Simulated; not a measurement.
# Li2Be2P2, r2SCAN: a self-consistent calculation at fixed positions

Program: an electronic-structure code (development build), plane waves with its own PAW datasets. The cell is a crystal's, with a point defect. It was generated, and needn't be a real material.

## Input

Lengths are in Å, energies in eV and positions fractional. Keys for the starting density, mixing and convergence are left out.

```yaml
crystal:
  lattice:
    - [3.598327, -0.019597, 0.013242]
    - [-0.019597, 3.617268, 0.009672]
    - [0.022083, 0.01613, 5.940284]
  atoms:
    - { symbol: Li, position: [0.977827, 0.062394, 0.027556] }
    - { symbol: Be, position: [0.456478, 0.502256, 0.006559] }
    - { symbol: Li, position: [0.494355, 0.9558, 0.671814] }
    - { symbol: Be, position: [0.974092, 0.482718, 0.332274] }
    - { symbol: P, position: [0.560145, 0.998925, 0.217043] }
    - { symbol: P, position: [0.993423, 0.512483, 0.795388] }
kpoints:
  mp_grid: { grid: [5, 5, 3], shift: [0.0, 0.0, 0.0] }
magnetization:
  spin_polarized: false
scf:
  occupations: { method: fermi_dirac }
  lower_state_search: "off"
hamiltonian:
  pseudopotentials: { kind: paw }
  xc: r2scan
basis:
  ecutwfc: 500
```

## Result

- Free energy: -2115.7177 eV per cell, -352.6196 eV per atom (its zero depends on the PAW datasets)
- Energy extrapolated to zero smearing: -2115.6988 eV per cell
- Valence electrons: 20
- k-points at the start of the run: 38
- Spin: not polarised

Electrons near each atom are the smooth valence density's integral over a sphere (radii in Å: Li 1.40, Be 1.31, P 1.39). The spheres may overlap, only waves up to 11 Å⁻¹ are summed, and the values aren't ionic charges.

| Atom | Electrons |
|---|---|
| Li 1 | 4.20 |
| Be 2 | 2.30 |
| Li 3 | 2.78 |
| Be 4 | 1.38 |
| P 5 | 4.79 |
| P 6 | 4.70 |

Long-wave Fourier components of the smooth valence density, as the integral over the cell of the density times exp(-iG·r), in electrons:

| h k l | d, Å | Re | Im |
|---|---|---|---|
| 0 0 1 | 5.940 | 4.05 | 0.51 |
| 0 1 0 | 3.617 | 2.46 | -0.12 |
| 1 0 0 | 3.598 | 0.19 | 1.17 |
| 0 1 1 | 3.097 | -0.45 | -3.04 |
| 1 0 1 | 3.088 | 3.00 | 1.59 |
| 0 1 -1 | 3.082 | 1.17 | 1.17 |
| 1 0 -1 | 3.067 | 1.34 | -0.96 |
| 0 0 2 | 2.970 | -2.05 | -1.58 |
| 1 -1 0 | 2.565 | -2.30 | 1.73 |
| 1 1 0 | 2.537 | -1.96 | -0.47 |
| 1 -1 1 | 2.356 | 2.18 | -0.74 |
| 1 -1 -1 | 2.353 | 1.78 | 2.34 |
| 1 1 1 | 2.341 | 2.72 | -1.57 |
| 1 1 -1 | 2.326 | 1.53 | 1.55 |

This state isn't known to be the ground state.
